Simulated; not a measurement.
# Sc4Ga4, a composed functional: a self-consistent calculation at fixed positions

Program: an electronic-structure code (development build), plane waves with its own PAW datasets. The cell is a known structure type with other elements put in, then strained and with its atoms displaced. It was generated, and needn't be a real material.

## Input

Lengths are in Å, energies in eV and positions fractional. Keys for the starting density, mixing and convergence are left out.

```yaml
crystal:
  lattice:
    - [-3.284966, 3.152356, 3.964412]
    - [3.1279, -3.195675, 3.870795]
    - [3.331255, 3.241964, -4.000064]
  atoms:
    - { symbol: Sc, position: [0.144888, 0.192861, 0.954766] }
    - { symbol: Sc, position: [0.78932, 0.826248, 0.03021] }
    - { symbol: Sc, position: [0.70109, 0.259267, 0.474734] }
    - { symbol: Sc, position: [0.240109, 0.719811, 0.469023] }
    - { symbol: Ga, position: [0.352974, 0.300371, 0.598573] }
    - { symbol: Ga, position: [0.305492, 0.672199, 0.979726] }
    - { symbol: Ga, position: [0.638964, 0.658588, 0.394241] }
    - { symbol: Ga, position: [0.685207, 0.279191, 0.980299] }
kpoints:
  mp_grid: { grid: [4, 4, 4], shift: [0.0, 0.0, 0.0] }
magnetization:
  spin_polarized: false
scf:
  occupations: { method: tetrahedron }
  lower_state_search: "off"
hamiltonian:
  pseudopotentials: { kind: paw }
  xc:
    exchange: { pbe: { weight: 1.0, kappa: 0.739, mu: 0.2761 } }
    correlation: pbesol
basis:
  ecutwfc: 420
```

## Result

- Free energy: -23866.5992 eV per cell, -2983.3249 eV per atom (its zero depends on the PAW datasets)
- Valence electrons: 96
- k-points at the start of the run: 36
- Spin: not polarised

Electrons near each atom are the smooth valence density's integral over a sphere (radii in Å: Sc 1.40, Ga 1.40). The spheres may overlap, only waves up to 11 Å⁻¹ are summed, and the values aren't ionic charges.

| Atom | Electrons |
|---|---|
| Sc 1 | 9.52 |
| Sc 2 | 9.52 |
| Sc 3 | 9.62 |
| Sc 4 | 9.52 |
| Ga 5 | 12.28 |
| Ga 6 | 12.17 |
| Ga 7 | 12.22 |
| Ga 8 | 12.18 |

Long-wave Fourier components of the smooth valence density, as its integral over the cell times exp(-iG·r), in electrons:

| h k l | d, Å | Re | Im |
|---|---|---|---|
| 1 0 -1 | 5.081 | -1.44 | 1.42 |
| 0 1 -1 | 4.978 | -6.75 | -1.20 |
| 1 0 0 | 4.927 | -16.9 | 0.59 |
| 0 1 0 | 4.886 | -12.0 | -2.95 |
| 0 0 1 | 4.575 | 3.95 | 0.16 |
| 1 -1 0 | 4.511 | 4.78 | 2.31 |
| 1 1 -1 | 3.915 | 11.2 | 1.22 |
| 1 -1 -1 | 3.227 | -5.57 | 7.93 |
| 1 -1 1 | 3.197 | -2.05 | 8.77 |
| 1 1 -2 | 3.029 | 1.21 | -5.17 |
| 2 0 -1 | 2.987 | 3.32 | 0.06 |
| 0 2 -1 | 2.927 | 5.01 | 2.70 |
| 1 1 0 | 2.923 | 13.9 | 3.94 |
| 1 0 -2 | 2.754 | 1.58 | 1.52 |

This state isn't known to be the ground state.
